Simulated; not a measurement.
# Co6S8P2, a composed functional: a self-consistent calculation at fixed positions

Program: an electronic-structure code (development build), plane waves with its own PAW datasets. The cell is a known structure type with other elements put in, at an estimated volume. It was generated, and needn't be a real material.

## Input

Lengths are in Å, energies in eV and positions fractional. Keys for the starting density, mixing and convergence are left out.

```yaml
crystal:
  lattice:
    - [6.43276298, 0.0, 0.0]
    - [0.0, 7.398674, 0.0]
    - [0.0, 0.0, 6.15394409]
  atoms:
    - { symbol: Co, position: [0.165, 0.0, 0.5] }
    - { symbol: Co, position: [0.835, 0.5, 0.0] }
    - { symbol: S, position: [0.33, 0.255, 0.367] }
    - { symbol: S, position: [0.67, 0.245, 0.867] }
    - { symbol: S, position: [0.67, 0.755, 0.867] }
    - { symbol: S, position: [0.33, 0.745, 0.367] }
    - { symbol: P, position: [0.82, 0.0, 0.0] }
    - { symbol: P, position: [0.18, 0.5, 0.5] }
    - { symbol: Co, position: [0.333, 0.245, 0.99] }
    - { symbol: Co, position: [0.667, 0.255, 0.49] }
    - { symbol: Co, position: [0.667, 0.745, 0.49] }
    - { symbol: Co, position: [0.333, 0.755, 0.99] }
    - { symbol: S, position: [0.83, 0.0, 0.36] }
    - { symbol: S, position: [0.17, 0.5, 0.86] }
    - { symbol: S, position: [0.14, 0.0, 0.875] }
    - { symbol: S, position: [0.86, 0.5, 0.375] }
kpoints:
  mp_grid: { grid: [3, 3, 3], shift: [0.0, 0.5, 0.5] }
magnetization:
  spin_polarized: false
scf:
  occupations: { method: methfessel_paxton, width: 0.0321 }
  lower_state_search: "off"
hamiltonian:
  pseudopotentials: { kind: paw }
  xc: { exchange: { rpbe: 0.51, pbe: 0.49 }, correlation: lda }
basis:
  ecutwfc: 420
```

## Result

- Free energy: -39856.7666 eV per cell, -2491.0479 eV per atom (its zero depends on the PAW datasets)
- Energy extrapolated to zero smearing: -39856.7662 eV per cell
- Valence electrons: 160
- k-points at the start of the run: 8
- Spin: not polarised

Electrons near each atom are the smooth valence density's integral over a sphere (radii in Å: Co 1.39, S 1.32, P 1.39). The spheres may overlap, only waves up to 11 Å⁻¹ are summed, and the values aren't ionic charges.

| Atom | Electrons |
|---|---|
| Co 1 | 16.67 |
| Co 2 | 16.67 |
| S 3 | 5.50 |
| S 4 | 5.50 |
| S 5 | 5.50 |
| S 6 | 5.50 |
| P 7 | 4.90 |
| P 8 | 4.90 |
| Co 9 | 16.68 |
| Co 10 | 16.68 |
| Co 11 | 16.68 |
| Co 12 | 16.68 |
| S 13 | 5.50 |
| S 14 | 5.50 |
| S 15 | 5.52 |
| S 16 | 5.52 |

Long-wave Fourier components of the smooth valence density, as its integral over the cell times exp(-iG·r), in electrons:

| h k l | d, Å | Re | Im |
|---|---|---|---|
| 1 0 0 | 6.433 | -10.5 | 0.00 |
| 1 1 0 | 4.854 | 0.00 | -20.1 |
| 1 -1 0 | 4.854 | 0.00 | -20.1 |
| 0 1 1 | 4.731 | -20.6 | -0.02 |
| 0 1 -1 | 4.731 | -20.6 | 0.02 |
| 1 0 1 | 4.447 | 2.52 | -19.5 |
| 1 0 -1 | 4.447 | -2.52 | -19.5 |
| 1 1 1 | 3.811 | -12.1 | 0.33 |
| 1 1 -1 | 3.811 | -12.1 | -0.33 |
| 1 -1 1 | 3.811 | -12.1 | 0.33 |
| 1 -1 -1 | 3.811 | -12.1 | -0.33 |
| 0 2 0 | 3.699 | -22.8 | 0.00 |
| 2 0 0 | 3.216 | -51.7 | 0.00 |
| 1 2 0 | 3.207 | 52.9 | 0.00 |

This state isn't known to be the ground state.
